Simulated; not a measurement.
# I2O8Rb2, r2SCAN: a self-consistent calculation at fixed positions

Program: an electronic-structure code (development build), plane waves with its own PAW datasets. The cell is disordered. It was generated, and needn't be a real material.

## Input

Lengths are in Å, energies in eV and positions fractional. Keys for the starting density, mixing and convergence are left out.

```yaml
crystal:
  lattice:
    - [5.84696, -0.170138, -0.335898]
    - [1.287672, 6.008238, -0.301947]
    - [-0.163129, 0.136001, 6.585983]
  atoms:
    - { symbol: I, position: [0.14668, 0.471893, 0.463996] }
    - { symbol: I, position: [0.051665, 0.759441, 0.113759] }
    - { symbol: O, position: [0.024748, 0.36824, 0.054256] }
    - { symbol: O, position: [0.459186, 0.781792, 0.795245] }
    - { symbol: O, position: [0.306658, 0.817079, 0.518464] }
    - { symbol: O, position: [0.690664, 0.475232, 0.091122] }
    - { symbol: O, position: [0.887537, 0.615071, 0.784052] }
    - { symbol: O, position: [0.667985, 0.538782, 0.462642] }
    - { symbol: O, position: [0.357366, 0.500063, 0.953626] }
    - { symbol: O, position: [0.496067, 0.476851, 0.691356] }
    - { symbol: Rb, position: [0.496456, 0.068864, 0.167761] }
    - { symbol: Rb, position: [0.889004, 0.091187, 0.695251] }
kpoints:
  mp_grid: { grid: [3, 3, 3], shift: [0.0, 0.0, 0.0] }
magnetization:
  spin_polarized: false
scf:
  occupations: { method: fermi_dirac, width: 0.0177 }
  lower_state_search: "off"
hamiltonian:
  pseudopotentials: { kind: paw }
  xc: r2scan
basis:
  ecutwfc: 500
```

## Result

- Free energy: -26128.1478 eV per cell, -2177.3456 eV per atom (its zero depends on the PAW datasets)
- Energy extrapolated to zero smearing: -26128.1419 eV per cell
- Valence electrons: 100
- k-points at the start of the run: 14
- Spin: not polarised

Electrons near each atom are the smooth valence density's integral over a sphere (radii in Å: I 1.40, O 0.95, Rb 1.40). The spheres may overlap, only waves up to 11 Å⁻¹ are summed, and the values aren't ionic charges.

| Atom | Electrons |
|---|---|
| I 1 | 14.75 |
| I 2 | 14.88 |
| O 3 | 5.29 |
| O 4 | 5.18 |
| O 5 | 5.28 |
| O 6 | 5.19 |
| O 7 | 5.25 |
| O 8 | 5.21 |
| O 9 | 5.25 |
| O 10 | 5.22 |
| Rb 11 | 7.47 |
| Rb 12 | 7.46 |

Long-wave Fourier components of the smooth valence density, as the integral over the cell of the density times exp(-iG·r), in electrons:

| h k l | d, Å | Re | Im |
|---|---|---|---|
| 0 0 1 | 6.566 | 3.09 | -0.31 |
| 0 1 0 | 6.047 | -27.6 | 15.0 |
| 1 0 0 | 5.742 | 9.27 | -9.86 |
| 1 1 0 | 4.601 | 2.84 | 7.31 |
| 1 0 -1 | 4.499 | 8.53 | 12.8 |
| 0 1 -1 | 4.491 | 6.13 | 5.17 |
| 0 1 1 | 4.406 | 4.59 | 2.54 |
| 1 0 1 | 4.165 | -2.40 | -1.34 |
| 1 1 -1 | 3.912 | -7.46 | -4.25 |
| 1 -1 0 | 3.832 | -9.89 | -0.19 |
| 1 1 1 | 3.639 | 10.1 | 13.6 |
| 1 -1 -1 | 3.368 | 13.2 | -22.1 |
| 0 0 2 | 3.283 | 11.5 | -15.1 |
| 1 -1 1 | 3.254 | -11.8 | -3.07 |

This state isn't known to be the ground state.
